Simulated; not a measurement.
# Se4Cr2Ag, r2SCAN: a self-consistent calculation at fixed positions

Program: an electronic-structure code (development build), plane waves with its own PAW datasets. The cell is a crystal's, with a point defect. It was generated, and needn't be a real material.

## Input

Lengths are in Å, energies in eV and positions fractional. Keys for the starting density, mixing and convergence are left out.

```yaml
crystal:
  lattice:
    - [5.525111, 3.143997, -0.189929]
    - [-1.8478, 3.154556, 0.013357]
    - [-2.039537, 0.970376, 6.984034]
  atoms:
    - { symbol: Se, position: [0.082908, 0.789991, 0.398639] }
    - { symbol: Se, position: [0.592413, 0.280573, 0.403221] }
    - { symbol: Cr, position: [0.363801, 0.87552, 0.211495] }
    - { symbol: Cr, position: [0.875047, 0.419882, 0.191055] }
    - { symbol: Ag, position: [0.652043, 0.083217, 0.81572] }
    - { symbol: Se, position: [0.016243, 0.138727, 0.048471] }
    - { symbol: Se, position: [0.504377, 0.439565, 0.959165] }
kpoints:
  mp_grid: { grid: [3, 5, 3], shift: [0.0, 0.0, 0.0] }
magnetization:
  spin_polarized: false
scf:
  occupations: { method: tetrahedron }
  lower_state_search: "off"
hamiltonian:
  pseudopotentials: { kind: paw }
  xc: r2scan
basis:
  ecutwfc: 500
```

## Result

- Free energy: -36278.7464 eV per cell, -5182.6781 eV per atom (its zero depends on the PAW datasets)
- Valence electrons: 111
- k-points at the start of the run: 23
- Spin: not polarised

Electrons near each atom are the smooth valence density's integral over a sphere (radii in Å: Se 1.40, Cr 1.40, Ag 1.40). The spheres may overlap, only waves up to 11 Å⁻¹ are summed, and the values aren't ionic charges.

| Atom | Electrons |
|---|---|
| Se 1 | 15.12 |
| Se 2 | 15.05 |
| Cr 3 | 13.29 |
| Cr 4 | 13.92 |
| Ag 5 | 18.27 |
| Se 6 | 15.71 |
| Se 7 | 15.35 |

Long-wave Fourier components of the smooth valence density, as its integral over the cell times exp(-iG·r), in electrons:

| h k l | d, Å | Re | Im |
|---|---|---|---|
| 0 0 1 | 6.936 | 18.9 | -26.2 |
| 1 0 0 | 6.220 | -8.86 | 13.0 |
| 1 0 -1 | 5.200 | 10.3 | 21.7 |
| 1 0 1 | 4.215 | -15.1 | -11.7 |
| 0 1 1 | 3.541 | 6.70 | -8.78 |
| 0 1 0 | 3.529 | 7.61 | -18.5 |
| 0 0 2 | 3.468 | 1.72 | 20.1 |
| 1 0 -2 | 3.339 | 12.9 | 13.2 |
| 1 -1 -1 | 3.165 | 30.2 | 9.80 |
| 1 1 0 | 3.127 | 29.2 | 4.61 |
| 2 0 0 | 3.110 | 26.5 | -15.8 |
| 2 0 -1 | 3.088 | -6.30 | 23.0 |
| 1 -1 0 | 3.015 | -19.2 | -15.4 |
| 1 1 1 | 2.996 | -21.5 | -25.3 |

This state isn't known to be the ground state.
